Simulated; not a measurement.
# Ba16O16, PBE +U: a self-consistent calculation at fixed positions

Program: an electronic-structure code (development build), plane waves with its own PAW datasets. The cell is a crystal's, with a point defect. It was generated, and needn't be a real material.

## Input

Lengths are in Å, energies in eV and positions fractional. Keys for the starting density, mixing and convergence are left out.

```yaml
crystal:
  lattice:
    - [-5.51387816, 5.51387816, 5.51387816]
    - [5.51387816, -5.51387816, 5.51387816]
    - [5.51387816, 5.51387816, -5.51387816]
  atoms:
    - { symbol: Ba, position: [0.990971802, 0.990971802, 0.0] }
    - { symbol: Ba, position: [0.990971802, 0.25, 0.740971802] }
    - { symbol: Ba, position: [0.0, 0.5, 0.5] }
    - { symbol: Ba, position: [0.0, 0.75, 0.25] }
    - { symbol: Ba, position: [0.25, 0.990971802, 0.740971802] }
    - { symbol: Ba, position: [0.25, 0.25, 0.5] }
    - { symbol: Ba, position: [0.25, 0.509028198, 0.259028198] }
    - { symbol: Ba, position: [0.25, 0.75, 0.0] }
    - { symbol: Ba, position: [0.5, 0.0, 0.5] }
    - { symbol: Ba, position: [0.509028198, 0.25, 0.259028198] }
    - { symbol: Ba, position: [0.509028198, 0.509028198, 0.0] }
    - { symbol: Ba, position: [0.5, 0.75, 0.75] }
    - { symbol: Ba, position: [0.75, 0.0, 0.25] }
    - { symbol: Ba, position: [0.75, 0.25, 0.0] }
    - { symbol: Ba, position: [0.75, 0.5, 0.75] }
    - { symbol: Ba, position: [0.75, 0.75, 0.5] }
    - { symbol: O, position: [0.5, 0.5, 0.5] }
    - { symbol: O, position: [0.5, 0.75, 0.25] }
    - { symbol: O, position: [0.5, 0.0, 0.0] }
    - { symbol: O, position: [0.5, 0.25, 0.75] }
    - { symbol: O, position: [0.75, 0.5, 0.25] }
    - { symbol: O, position: [0.75, 0.75, 0.0] }
    - { symbol: O, position: [0.75, 0.0, 0.75] }
    - { symbol: O, position: [0.75, 0.25, 0.5] }
    - { symbol: O, position: [0.0, 0.5, 0.0] }
    - { symbol: O, position: [0.0, 0.75, 0.75] }
    - { symbol: O, position: [0.0, 0.0, 0.5] }
    - { symbol: O, position: [0.0, 0.25, 0.25] }
    - { symbol: O, position: [0.25, 0.5, 0.75] }
    - { symbol: O, position: [0.25, 0.75, 0.5] }
    - { symbol: O, position: [0.25, 0.0, 0.25] }
    - { symbol: O, position: [0.25, 0.25, 0.0], spin: 1.0 }
kpoints:
  mp_grid: { grid: [3, 3, 3], shift: [0.5, 0.5, 0.5] }
magnetization:
  spin_polarized: true
scf:
  occupations: { method: gaussian, width: 0.0153 }
hamiltonian:
  pseudopotentials: { kind: paw }
  xc: pbe
  hubbard:
    projectors: all-electron-ortho-atomic
    sites: [{ species: O, l: p, u_eff: 7.81 }]
basis:
  ecutwfc: 420
total_charge: 1
```

## Result

- Free energy: -104292.5131 eV per cell, -3259.1410 eV per atom (its zero depends on the PAW datasets)
- Energy extrapolated to zero smearing: -104292.5131 eV per cell
- Valence electrons: 255
- k-points at the start of the run: 14 (the crystal's symmetry wasn't imposed)
- Spin: collinear

Electrons near each atom are the smooth valence density's integral over a sphere (radii in Å: Ba 1.40, O 0.95). The spheres may overlap, only waves up to 11 Å⁻¹ are summed, and the values aren't ionic charges. The spin moments are the program's own, from other spheres that don't overlap.

| Atom | Electrons | Spin moment, μB |
|---|---|---|
| Ba 1 | 7.38 | 0.00 |
| Ba 2 | 7.38 | 0.00 |
| Ba 3 | 7.39 | 0.00 |
| Ba 4 | 7.39 | 0.00 |
| Ba 5 | 7.38 | 0.00 |
| Ba 6 | 7.39 | 0.00 |
| Ba 7 | 7.38 | 0.00 |
| Ba 8 | 7.39 | 0.00 |
| Ba 9 | 7.39 | 0.00 |
| Ba 10 | 7.38 | 0.00 |
| Ba 11 | 7.38 | 0.00 |
| Ba 12 | 7.39 | 0.00 |
| Ba 13 | 7.39 | 0.00 |
| Ba 14 | 7.39 | 0.00 |
| Ba 15 | 7.39 | 0.00 |
| Ba 16 | 7.39 | 0.00 |
| O 17 | 5.69 | 0.00 |
| O 18 | 5.69 | 0.00 |
| O 19 | 5.69 | 0.00 |
| O 20 | 5.69 | 0.00 |
| O 21 | 5.69 | 0.00 |
| O 22 | 5.71 | 0.00 |
| O 23 | 5.69 | 0.00 |
| O 24 | 5.71 | 0.00 |
| O 25 | 5.69 | 0.00 |
| O 26 | 5.69 | 0.00 |
| O 27 | 5.69 | 0.00 |
| O 28 | 5.69 | 0.00 |
| O 29 | 5.69 | 0.00 |
| O 30 | 5.71 | 0.00 |
| O 31 | 5.69 | 0.00 |
| O 32 | 5.45 | 0.92 |

Long-wave Fourier components of the smooth valence density, as its integral over the cell times exp(-iG·r), in electrons:

| h k l | d, Å | Re | Im |
|---|---|---|---|
| 0 0 1 | 7.798 | -2.11 | 0.00 |
| 0 1 0 | 7.798 | 0.00 | 2.13 |
| 0 1 -1 | 7.798 | 0.00 | 2.11 |
| 1 0 0 | 7.798 | 0.00 | 2.13 |
| 1 0 -1 | 7.798 | 0.00 | 2.11 |
| 1 -1 0 | 7.798 | -2.13 | 0.00 |
| 1 1 -1 | 5.514 | 0.40 | 0.00 |
| 1 -1 1 | 5.514 | -0.40 | 0.00 |
| 1 -1 -1 | 5.514 | -0.40 | 0.00 |
| 0 1 1 | 4.502 | 0.00 | 1.59 |
| 0 1 -2 | 4.502 | 0.00 | 1.50 |
| 0 2 -1 | 4.502 | 1.59 | 0.00 |
| 1 0 1 | 4.502 | 0.00 | 1.59 |
| 1 0 -2 | 4.502 | 0.00 | 1.50 |

This state isn't known to be the ground state.
